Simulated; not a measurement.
# Y2Cl2, r2SCAN: a self-consistent calculation at fixed positions

Program: an electronic-structure code (development build), plane waves with its own PAW datasets. The cell is a known structure type with other elements put in, at an estimated volume. It was generated, and needn't be a real material.

## Input

Lengths are in Å, energies in eV and positions fractional. Keys for the starting density, mixing and convergence are left out.

```yaml
crystal:
  lattice:
    - [4.003598, 0.0, 0.0]
    - [-2.001799, 3.467222, 0.0]
    - [-2.001799, 1.155741, 8.976692]
  atoms:
    - { symbol: "Y", position: [0.22101, 0.77899, 0.66303] }
    - { symbol: "Y", position: [0.77899, 0.22101, 0.33697] }
    - { symbol: Cl, position: [0.3843, 0.6157, 0.1529] }
    - { symbol: Cl, position: [0.6157, 0.3843, 0.8471] }
kpoints:
  mp_grid: { grid: [5, 5, 2], shift: [0.5, 0.5, 0.5] }
magnetization:
  spin_polarized: false
scf:
  occupations: { method: methfessel_paxton, width: 0.0411 }
  lower_state_search: "off"
hamiltonian:
  pseudopotentials: { kind: paw }
  xc: r2scan
basis:
  ecutwfc: 500
```

## Result

- Free energy: -9893.0686 eV per cell, -2473.2671 eV per atom (its zero depends on the PAW datasets)
- Energy extrapolated to zero smearing: -9893.0686 eV per cell
- Valence electrons: 36
- k-points at the start of the run: 15
- Spin: not polarised

Electrons near each atom are the smooth valence density's integral over a sphere (radii in Å: Y 1.40, Cl 1.28). The spheres may overlap, only waves up to 11 Å⁻¹ are summed, and the values aren't ionic charges.

| Atom | Electrons |
|---|---|
| Y 1 | 8.68 |
| Y 2 | 8.68 |
| Cl 3 | 6.24 |
| Cl 4 | 6.24 |

Long-wave Fourier components of the smooth valence density, as its integral over the cell times exp(-iG·r), in electrons:

| h k l | d, Å | Re | Im |
|---|---|---|---|
| 0 0 1 | 8.977 | -2.91 | 0.00 |
| 0 0 2 | 4.488 | -9.96 | 0.00 |
| 0 1 0 | 3.439 | -4.00 | 0.00 |
| 1 0 0 | 3.439 | -4.00 | 0.00 |
| 1 -1 -1 | 3.439 | -4.01 | 0.00 |
| 0 1 1 | 3.358 | -9.88 | 0.00 |
| 1 0 -1 | 3.358 | -9.88 | 0.00 |
| 1 -1 0 | 3.358 | -9.87 | 0.00 |
| 1 0 1 | 3.083 | 0.76 | 0.00 |
| 0 1 -1 | 3.083 | 0.76 | 0.00 |
| 1 -1 -2 | 3.083 | 0.77 | 0.00 |
| 0 0 3 | 2.992 | 3.44 | 0.00 |
| 0 1 2 | 2.915 | 13.9 | 0.00 |
| 1 0 -2 | 2.915 | 13.9 | 0.00 |

This state isn't known to be the ground state.
